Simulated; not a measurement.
# VCu3Se4, BLYP: a self-consistent calculation at fixed positions

Program: an electronic-structure code (development build), plane waves with its own PAW datasets. The cell is a known structure type with other elements put in, then strained and with its atoms displaced. It was generated, and needn't be a real material.

## Input

Lengths are in Å, energies in eV and positions fractional. Keys for the starting density, mixing and convergence are left out.

```yaml
crystal:
  lattice:
    - [5.730533, 0.036482, -0.010038]
    - [0.036482, 5.649299, 0.04626]
    - [-0.010038, 0.04626, 5.559846]
  atoms:
    - { symbol: V, position: [0.974475, 0.013915, 0.020615] }
    - { symbol: Cu, position: [0.534997, 0.012562, 0.989988] }
    - { symbol: Cu, position: [0.008801, 0.50152, 0.006177] }
    - { symbol: Cu, position: [0.985065, 0.985786, 0.495344] }
    - { symbol: Se, position: [0.229429, 0.203836, 0.232123] }
    - { symbol: Se, position: [0.236683, 0.747318, 0.765363] }
    - { symbol: Se, position: [0.754988, 0.733867, 0.237965] }
    - { symbol: Se, position: [0.775436, 0.24467, 0.766034] }
kpoints:
  mp_grid: { grid: [3, 3, 3], shift: [0.5, 0.5, 0.5] }
magnetization:
  spin_polarized: false
scf:
  occupations: { method: fermi_dirac }
  lower_state_search: "off"
hamiltonian:
  pseudopotentials: { kind: paw }
  xc: blyp
basis:
  ecutwfc: 420
```

## Result

- Free energy: -44745.5010 eV per cell, -5593.1876 eV per atom (its zero depends on the PAW datasets)
- Energy extrapolated to zero smearing: -44745.4950 eV per cell
- Valence electrons: 134
- k-points at the start of the run: 14
- Spin: not polarised

Electrons near each atom are the smooth valence density's integral over a sphere (radii in Å: V 1.40, Cu 1.40, Se 1.40). The spheres may overlap, only waves up to 11 Å⁻¹ are summed, and the values aren't ionic charges.

| Atom | Electrons |
|---|---|
| V 1 | 12.77 |
| Cu 2 | 18.69 |
| Cu 3 | 18.76 |
| Cu 4 | 18.68 |
| Se 5 | 15.30 |
| Se 6 | 15.08 |
| Se 7 | 15.17 |
| Se 8 | 15.31 |

Long-wave Fourier components of the smooth valence density, as its integral over the cell times exp(-iG·r), in electrons:

| h k l | d, Å | Re | Im |
|---|---|---|---|
| 1 0 0 | 5.730 | 34.6 | 6.23 |
| 0 1 0 | 5.648 | 31.3 | -0.04 |
| 0 0 1 | 5.559 | 33.8 | -1.52 |
| 1 1 0 | 4.049 | -4.84 | 3.12 |
| 1 0 -1 | 3.998 | -5.78 | 4.62 |
| 1 -1 0 | 3.997 | -6.43 | 3.44 |
| 0 1 1 | 3.995 | -5.56 | -6.12 |
| 1 0 1 | 3.983 | -5.24 | -0.03 |
| 0 1 -1 | 3.930 | -6.57 | -1.66 |
| 1 1 1 | 3.287 | -40.6 | 45.4 |
| 1 -1 -1 | 3.268 | -32.1 | 51.9 |
| 1 1 -1 | 3.259 | -30.1 | -39.8 |
| 1 -1 1 | 3.224 | -41.1 | -42.0 |
| 2 0 0 | 2.865 | 7.51 | -2.96 |

This state isn't known to be the ground state.
